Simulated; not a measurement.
# Sr2Cu2O4, PBE +U: a self-consistent calculation at fixed positions

Program: an electronic-structure code (development build), plane waves with its own PAW datasets. The cell is strained, with displaced atoms. It was generated, and needn't be a real material.

## Input

Lengths are in Å, energies in eV and positions fractional. Keys for the starting density, mixing and convergence are left out.

```yaml
crystal:
  lattice:
    - [3.563148, -0.012071, 0.012575]
    - [1.809215, -8.254087, 0.021991]
    - [-0.01383, 0.007543, -3.967917]
  atoms:
    - { symbol: Sr, position: [0.300296, 0.300924, 0.745337] }
    - { symbol: Sr, position: [0.656561, 0.643691, 0.278021] }
    - { symbol: Cu, position: [0.118772, 0.868859, 0.741315], spin: -5.0 }
    - { symbol: Cu, position: [0.938313, 0.130148, 0.207934], spin: 0.25 }
    - { symbol: O, position: [0.972088, 0.10047, 0.800829] }
    - { symbol: O, position: [0.037818, 0.873862, 0.223374] }
    - { symbol: O, position: [0.23799, 0.652769, 0.782653] }
    - { symbol: O, position: [0.809451, 0.359027, 0.249712] }
kpoints:
  mp_grid: { grid: [5, 3, 5], shift: [0.0, 0.5, 0.5] }
magnetization:
  spin_polarized: true
scf:
  occupations: { method: fermi_dirac }
hamiltonian:
  pseudopotentials: { kind: paw }
  xc: pbe
  hubbard:
    projectors: all-electron-ortho-atomic
    sites: [{ species: Cu, l: d, u_eff: 2.81 }]
total_charge: -1
basis:
  ecutwfc: 420
```

## Result

- Free energy: -22599.1202 eV per cell, -2824.8900 eV per atom (its zero depends on the PAW datasets)
- Valence electrons: 83
- Spin: collinear
- Total spin moment of the cell: about -0.3 μB

Electrons near each atom are the smooth valence density's integral over a sphere (radii in Å: Sr 1.40, Cu 1.40, O 0.95). The spheres may overlap, only waves up to 11 Å⁻¹ are summed, and the values aren't ionic charges. The spin moments are the program's own, from other spheres that don't overlap.

| Atom | Electrons | Spin moment, μB |
|---|---|---|
| Sr 1 | 8.22 | 0.00 |
| Sr 2 | 8.25 | 0.00 |
| Cu 3 | 19.46 | -0.25 |
| Cu 4 | 19.88 | 0.08 |
| O 5 | 5.88 | -0.01 |
| O 6 | 5.66 | -0.07 |
| O 7 | 5.70 | -0.03 |
| O 8 | 5.68 | 0.01 |

Long-wave Fourier components of the smooth valence density, as its integral over the cell times exp(-iG·r), in electrons:

| h k l | d, Å | Re | Im |
|---|---|---|---|
| 0 1 0 | 8.248 | 18.4 | -0.34 |
| 0 2 0 | 4.124 | -10.2 | -1.98 |
| 0 0 1 | 3.968 | 5.60 | 0.22 |
| 0 1 -1 | 3.581 | 18.4 | -6.35 |
| 0 1 1 | 3.570 | -10.2 | -1.09 |
| 1 1 0 | 3.487 | 38.2 | -8.01 |
| 1 0 0 | 3.478 | 32.6 | -5.87 |
| 1 2 0 | 2.999 | 15.9 | 4.28 |
| 1 -1 0 | 2.981 | 11.6 | -0.91 |
| 0 2 -1 | 2.865 | 18.2 | -3.25 |
| 0 2 1 | 2.854 | -17.8 | -7.22 |
| 0 3 0 | 2.749 | -11.0 | 1.99 |
| 1 1 -1 | 2.630 | 20.1 | -1.47 |
| 1 0 -1 | 2.623 | -22.3 | 3.21 |

This state isn't known to be the ground state.
